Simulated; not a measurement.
# Ba2Fe2P2F2, a composed functional: a self-consistent calculation at fixed positions

Program: an electronic-structure code (development build), plane waves with its own PAW datasets. The cell is a known structure type with other elements put in, at an estimated volume. It was generated, and needn't be a real material.

## Input

Lengths are in Å, energies in eV and positions fractional. Keys for the starting density, mixing and convergence are left out.

```yaml
crystal:
  lattice:
    - [4.177404, 0.0, 0.0]
    - [0.0, 4.177404, 0.0]
    - [0.0, 0.0, 9.499757]
  atoms:
    - { symbol: Ba, position: [0.25, 0.25, 0.33343] }
    - { symbol: Ba, position: [0.75, 0.75, 0.66657] }
    - { symbol: Fe, position: [0.25, 0.75, 0.0] }
    - { symbol: Fe, position: [0.75, 0.25, 0.0] }
    - { symbol: P, position: [0.75, 0.75, 0.1444] }
    - { symbol: P, position: [0.25, 0.25, 0.8556] }
    - { symbol: F, position: [0.25, 0.75, 0.5] }
    - { symbol: F, position: [0.75, 0.25, 0.5] }
kpoints:
  mp_grid: { grid: [3, 3, 1], shift: [0, 0, 0] }
magnetization:
  spin_polarized: false
scf:
  occupations: { method: methfessel_paxton, width: 0.0173 }
hamiltonian:
  pseudopotentials: { kind: paw }
  xc:
    exchange: pbe
    correlation: pbe
    exx: { coeff: 0.157, omega: 0.175 }
basis:
  ecutwfc: 420
```

## Result

The hybrid ran on the mesh above. Its free energy and density were then corrected to a 4×4×2 mesh, by adding the change that a PBE run showed between the two meshes.

- Free energy: -23998.2681 eV per cell, -2999.7835 eV per atom (its zero depends on the PAW datasets)
- Valence electrons: 76
- k-points at the start of the run: 3
- Spin: not polarised

Electrons near each atom are the smooth valence density's integral over a sphere (radii in Å: Ba 1.40, Fe 1.40, P 1.39, F 0.96). The spheres may overlap, only waves up to 11 Å⁻¹ are summed, and the values aren't ionic charges.

| Atom | Electrons |
|---|---|
| Ba 1 | 7.36 |
| Ba 2 | 7.36 |
| Fe 3 | 15.48 |
| Fe 4 | 15.48 |
| P 5 | 4.46 |
| P 6 | 4.46 |
| F 7 | 6.74 |
| F 8 | 6.74 |

Long-wave Fourier components of the smooth valence density, as its integral over the cell times exp(-iG·r), in electrons:

| h k l | d, Å | Re | Im |
|---|---|---|---|
| 0 0 1 | 9.500 | 14.0 | 0.00 |
| 0 0 2 | 4.750 | 32.8 | 0.00 |
| 0 1 1 | 3.824 | -4.30 | 0.00 |
| 0 1 -1 | 3.824 | 4.30 | 0.00 |
| 1 0 1 | 3.824 | -4.30 | 0.00 |
| 1 0 -1 | 3.824 | 4.30 | 0.00 |
| 0 0 3 | 3.167 | 15.9 | 0.00 |
| 0 1 2 | 3.137 | 10.2 | 0.00 |
| 0 1 -2 | 3.137 | -10.2 | 0.00 |
| 1 0 2 | 3.137 | 10.2 | 0.00 |
| 1 0 -2 | 3.137 | -10.2 | 0.00 |
| 1 1 0 | 2.954 | 23.5 | 0.00 |
| 1 -1 0 | 2.954 | -23.5 | 0.00 |
| 1 1 1 | 2.821 | 12.5 | 0.00 |

This state isn't known to be the ground state.
